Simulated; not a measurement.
# TmSi2Re2, RPBE +U with spin-orbit coupling: a self-consistent calculation at fixed positions

Program: an electronic-structure code (development build), plane waves with its own PAW datasets. The cell is a known structure type with other elements put in, then strained and with its atoms displaced. It was generated, and needn't be a real material.

## Input

Lengths are in Å, energies in eV and positions fractional. Keys for the starting density, mixing and convergence are left out.

```yaml
crystal:
  lattice:
    - [2.040167, 3.695161, -0.100157]
    - [-2.000712, 3.672382, 0.049627]
    - [-0.260052, -0.050651, 7.386795]
  atoms:
    - { symbol: Tm, position: [0.031307, 0.97516, 0.989979] }
    - { symbol: Si, position: [0.34679, 0.284062, 0.258225] }
    - { symbol: Si, position: [0.739864, 0.639388, 0.739984] }
    - { symbol: Re, position: [0.343019, 0.328687, 0.629743] }
    - { symbol: Re, position: [0.686634, 0.689514, 0.411031] }
kpoints:
  mp_grid: { grid: [5, 5, 3], shift: [0.0, 0.0, 0.0] }
magnetization:
  noncollinear: true
  spin_orbit: true
scf:
  occupations: { method: fermi_dirac, width: 0.0218 }
hamiltonian:
  pseudopotentials: { kind: paw_fr }
  xc: rpbe
  hubbard:
    projectors: all-electron-ortho-atomic
    sites: [{ species: Re, l: d, u: 6.26, j: 0.43 }]
basis:
  ecutwfc: 420
```

## Result

- Free energy: -36018.4518 eV per cell, -7203.6904 eV per atom (its zero depends on the PAW datasets)
- Energy extrapolated to zero smearing: -36018.4274 eV per cell
- Valence electrons: 61
- k-points at the start of the run: 38
- Spin: spinor wavefunctions, with every site's spin moment under 0.01 μB

Electrons near each atom are the smooth valence density's integral over a sphere (radii in Å: Tm 1.40, Si 1.40, Re 1.40). The spheres may overlap, only waves up to 11 Å⁻¹ are summed, and the values aren't ionic charges.

| Atom | Electrons |
|---|---|
| Tm 1 | 20.76 |
| Si 2 | 3.49 |
| Si 3 | 3.81 |
| Re 4 | 13.55 |
| Re 5 | 13.60 |

Eigenvalues of the Hubbard occupation matrices (spin and orbital together):

- Re 4 5d: 0.19 0.19 0.28 0.28 0.76 0.76 0.84 0.84 0.88 0.88
- Re 5 5d: 0.18 0.18 0.39 0.39 0.69 0.69 0.82 0.82 0.89 0.89

Long-wave Fourier components of the smooth valence density, as its integral over the cell times exp(-iG·r), in electrons:

| h k l | d, Å | Re | Im |
|---|---|---|---|
| 0 0 1 | 7.372 | 0.15 | 3.99 |
| 0 0 2 | 3.686 | 17.6 | 1.16 |
| 1 1 0 | 3.683 | 3.15 | 1.14 |
| 1 0 0 | 3.553 | 6.79 | -2.19 |
| 0 1 0 | 3.522 | 7.48 | 2.82 |
| 1 1 -1 | 3.312 | 32.2 | -2.02 |
| 1 0 -1 | 3.292 | 15.0 | -5.16 |
| 1 1 1 | 3.278 | 17.8 | 0.56 |
| 0 1 1 | 3.251 | 29.5 | -0.04 |
| 1 0 1 | 3.117 | 29.1 | -5.01 |
| 0 1 -1 | 3.110 | 13.8 | 1.75 |
| 1 0 -2 | 2.652 | 25.0 | -2.93 |
| 1 1 -2 | 2.623 | 2.87 | -3.80 |
| 0 1 2 | 2.622 | 1.70 | 8.48 |

A later search on this cell and these settings reached a lower state, so the state above isn't the ground state. An open f shell has many self-consistent states, and a run often ends in a higher one.
